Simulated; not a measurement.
# Pb2HgO2, PBE: a self-consistent calculation at fixed positions

Program: an electronic-structure code (development build), plane waves with its own PAW datasets. The cell is a known structure type with other elements put in, then strained and with its atoms displaced. It was generated, and needn't be a real material.

## Input

Lengths are in Å, energies in eV and positions fractional. Keys for the starting density, mixing and convergence are left out.

```yaml
crystal:
  lattice:
    - [0.001905, 3.843227, -0.003281]
    - [3.849933, 0.001905, -0.002839]
    - [1.930935, 1.928363, -6.77137]
  atoms:
    - { symbol: Pb, position: [0.328788, 0.327204, 0.339082] }
    - { symbol: Pb, position: [0.665391, 0.670405, 0.661354] }
    - { symbol: Hg, position: [0.00298, 0.991696, 0.002212] }
    - { symbol: O, position: [0.144801, 0.140542, 0.717635] }
    - { symbol: O, position: [0.853348, 0.856984, 0.281339] }
kpoints:
  mp_grid: { grid: [5, 5, 3], shift: [0.5, 0.5, 0.0] }
magnetization:
  spin_polarized: false
scf:
  occupations: { method: fermi_dirac }
  lower_state_search: "off"
hamiltonian:
  pseudopotentials: { kind: paw }
  xc: pbe
basis:
  ecutwfc: 420
```

## Result

- Free energy: -38757.3865 eV per cell, -7751.4773 eV per atom (its zero depends on the PAW datasets)
- Energy extrapolated to zero smearing: -38757.3534 eV per cell
- Valence electrons: 60
- k-points at the start of the run: 38
- Spin: not polarised

Electrons near each atom are the smooth valence density's integral over a sphere (radii in Å: Pb 1.40, Hg 1.40, O 0.95). The spheres may overlap, only waves up to 11 Å⁻¹ are summed, and the values aren't ionic charges.

| Atom | Electrons |
|---|---|
| Pb 1 | 11.87 |
| Pb 2 | 11.87 |
| Hg 3 | 19.05 |
| O 4 | 5.61 |
| O 5 | 5.63 |

Long-wave Fourier components of the smooth valence density, as its integral over the cell times exp(-iG·r), in electrons:

| h k l | d, Å | Re | Im |
|---|---|---|---|
| 0 0 1 | 6.768 | 2.96 | -0.24 |
| 0 1 1 | 3.704 | 11.8 | 0.57 |
| 0 1 0 | 3.702 | 12.1 | 0.74 |
| 1 0 1 | 3.699 | 12.3 | -0.56 |
| 1 0 0 | 3.695 | 11.6 | -0.40 |
| 0 0 2 | 3.384 | -2.44 | -0.41 |
| 0 1 2 | 2.931 | 18.9 | 0.26 |
| 1 0 2 | 2.928 | 19.0 | -0.44 |
| 0 1 -1 | 2.927 | 18.8 | 0.90 |
| 1 0 -1 | 2.923 | 18.7 | 0.20 |
| 1 1 1 | 2.721 | 33.1 | 0.69 |
| 1 -1 0 | 2.719 | 33.0 | -0.68 |
| 1 1 2 | 2.527 | 2.86 | -0.12 |
| 1 1 0 | 2.523 | 2.17 | 0.16 |

This state isn't known to be the ground state.
